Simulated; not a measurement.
# O6V4, PBE: a self-consistent calculation at fixed positions

Program: an electronic-structure code (development build), plane waves with its own PAW datasets. The cell is strained, with displaced atoms. It was generated, and needn't be a real material.

## Input

Lengths are in Å, energies in eV and positions fractional. Keys for the starting density, mixing and convergence are left out.

```yaml
crystal:
  lattice:
    - [4.3972387, 2.50818072, -0.022191]
    - [4.37445259, -2.46900428, -0.01164713]
    - [5.70097325, 0.03517559, -4.78982849]
  atoms:
    - { symbol: O, position: [0.19335007, 0.50682367, 0.24305523] }
    - { symbol: O, position: [0.49511576, 0.80471877, 0.2594298] }
    - { symbol: O, position: [0.80605552, 0.49704967, 0.75465579] }
    - { symbol: O, position: [0.51157039, 0.18980138, 0.74132636] }
    - { symbol: O, position: [0.19238956, 0.80926372, 0.7477455] }
    - { symbol: O, position: [0.80642369, 0.18726467, 0.25211375] }
    - { symbol: V, position: [0.77430726, 0.77103907, 0.95313876] }
    - { symbol: V, position: [0.22848795, 0.22824947, 0.54503079] }
    - { symbol: V, position: [0.22911907, 0.23383466, 0.04195281] }
    - { symbol: V, position: [0.77371025, 0.76813269, 0.45386456] }
kpoints:
  mp_grid: { grid: [5, 5, 4], shift: [0.0, 0.5, 0.5] }
magnetization:
  spin_polarized: false
scf:
  occupations: { method: gaussian, width: 0.0379 }
  lower_state_search: "off"
hamiltonian:
  pseudopotentials: { kind: paw }
  xc: pbe
basis:
  ecutwfc: 420
```

## Result

- Free energy: -15052.6754 eV per cell, -1505.2675 eV per atom (its zero depends on the PAW datasets)
- Energy extrapolated to zero smearing: -15052.6713 eV per cell
- Valence electrons: 88
- k-points at the start of the run: 50
- Spin: not polarised

Electrons near each atom are the smooth valence density's integral over a sphere (radii in Å: O 0.95, V 1.40). The spheres may overlap, only waves up to 11 Å⁻¹ are summed, and the values aren't ionic charges.

| Atom | Electrons |
|---|---|
| O 1 | 5.70 |
| O 2 | 5.68 |
| O 3 | 5.70 |
| O 4 | 5.69 |
| O 5 | 6.18 |
| O 6 | 6.15 |
| V 7 | 14.03 |
| V 8 | 14.08 |
| V 9 | 13.91 |
| V 10 | 14.13 |

Long-wave Fourier components of the smooth valence density, as its integral over the cell times exp(-iG·r), in electrons:

| h k l | d, Å | Re | Im |
|---|---|---|---|
| 0 0 1 | 4.768 | -0.32 | 0.24 |
| 1 1 1 | 4.224 | 0.13 | 0.41 |
| 1 0 1 | 4.147 | 0.08 | -0.06 |
| 0 1 1 | 4.109 | -0.07 | 0.08 |
| 1 0 0 | 3.730 | 2.40 | 0.18 |
| 0 1 0 | 3.720 | 1.88 | 0.21 |
| 1 1 2 | 3.694 | -38.0 | -0.46 |
| 1 1 0 | 2.808 | -27.4 | 0.50 |
| 1 0 2 | 2.748 | -11.0 | -0.42 |
| 0 1 2 | 2.730 | -11.7 | -0.29 |
| 2 1 2 | 2.530 | -6.98 | -0.01 |
| 1 2 2 | 2.510 | -6.23 | -0.06 |
| 1 -1 0 | 2.489 | 16.8 | -0.07 |
| 0 1 -1 | 2.402 | -0.92 | -0.27 |

This state isn't known to be the ground state.
